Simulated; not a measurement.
# Ga2Ni4Hf2, r2SCAN: a self-consistent calculation at fixed positions

Program: an electronic-structure code (development build), plane waves with its own PAW datasets. The cell is strained, with displaced atoms. It was generated, and needn't be a real material.

## Input

Lengths are in Å, energies in eV and positions fractional. Keys for the starting density, mixing and convergence are left out.

```yaml
crystal:
  lattice:
    - [-3.088137, 0.007686, 3.103439]
    - [3.102524, -0.005274, 3.117826]
    - [-0.01296, 6.192346, 0.002413]
  atoms:
    - { symbol: Ga, position: [0.931583, 0.994939, 0.024986] }
    - { symbol: Ga, position: [0.485274, 0.521717, 0.52501] }
    - { symbol: Ni, position: [0.002984, 0.469677, 0.237085] }
    - { symbol: Ni, position: [0.429676, 0.990376, 0.764617] }
    - { symbol: Ni, position: [0.970935, 0.588406, 0.761537] }
    - { symbol: Ni, position: [0.454001, 0.029109, 0.242838] }
    - { symbol: Hf, position: [0.992065, 0.036481, 0.528831] }
    - { symbol: Hf, position: [0.528246, 0.501769, 0.004974] }
kpoints:
  mp_grid: { grid: [4, 4, 3], shift: [0.5, 0.0, 0.5] }
magnetization:
  spin_polarized: false
scf:
  occupations: { method: fermi_dirac }
  lower_state_search: "off"
hamiltonian:
  pseudopotentials: { kind: paw }
  xc: r2scan
basis:
  ecutwfc: 500
```

## Result

- Free energy: -62431.0733 eV per cell, -7803.8842 eV per atom (its zero depends on the PAW datasets)
- Energy extrapolated to zero smearing: -62431.0022 eV per cell
- Valence electrons: 150
- k-points at the start of the run: 24
- Spin: not polarised

Electrons near each atom are the smooth valence density's integral over a sphere (radii in Å: Ga 1.40, Ni 1.38, Hf 1.40). The spheres may overlap, only waves up to 11 Å⁻¹ are summed, and the values aren't ionic charges.

| Atom | Electrons |
|---|---|
| Ga 1 | 12.34 |
| Ga 2 | 12.13 |
| Ni 3 | 17.77 |
| Ni 4 | 17.84 |
| Ni 5 | 17.97 |
| Ni 6 | 17.73 |
| Hf 7 | 24.06 |
| Hf 8 | 24.12 |

Long-wave Fourier components of the smooth valence density, as the integral over the cell of the density times exp(-iG·r), in electrons:

| h k l | d, Å | Re | Im |
|---|---|---|---|
| 0 0 1 | 6.192 | 5.26 | 3.43 |
| 0 1 0 | 4.398 | 1.88 | 0.64 |
| 1 0 0 | 4.378 | 1.25 | -0.36 |
| 0 1 -1 | 3.590 | -4.73 | 0.79 |
| 0 1 1 | 3.582 | -31.8 | 6.80 |
| 1 0 1 | 3.581 | -18.9 | 8.63 |
| 1 0 -1 | 3.569 | -18.6 | 5.18 |
| 1 1 0 | 3.111 | -0.12 | -8.31 |
| 0 0 2 | 3.096 | -3.01 | -12.1 |
| 1 -1 0 | 3.095 | 3.04 | -10.4 |
| 1 1 1 | 2.780 | -5.24 | 8.41 |
| 1 1 -1 | 2.779 | -3.24 | -1.31 |
| 1 -1 1 | 2.773 | 6.65 | -1.80 |
| 1 -1 -1 | 2.764 | -12.9 | -12.0 |

This state isn't known to be the ground state. Spin polarisation was switched off, and a magnetic state may lie much lower.
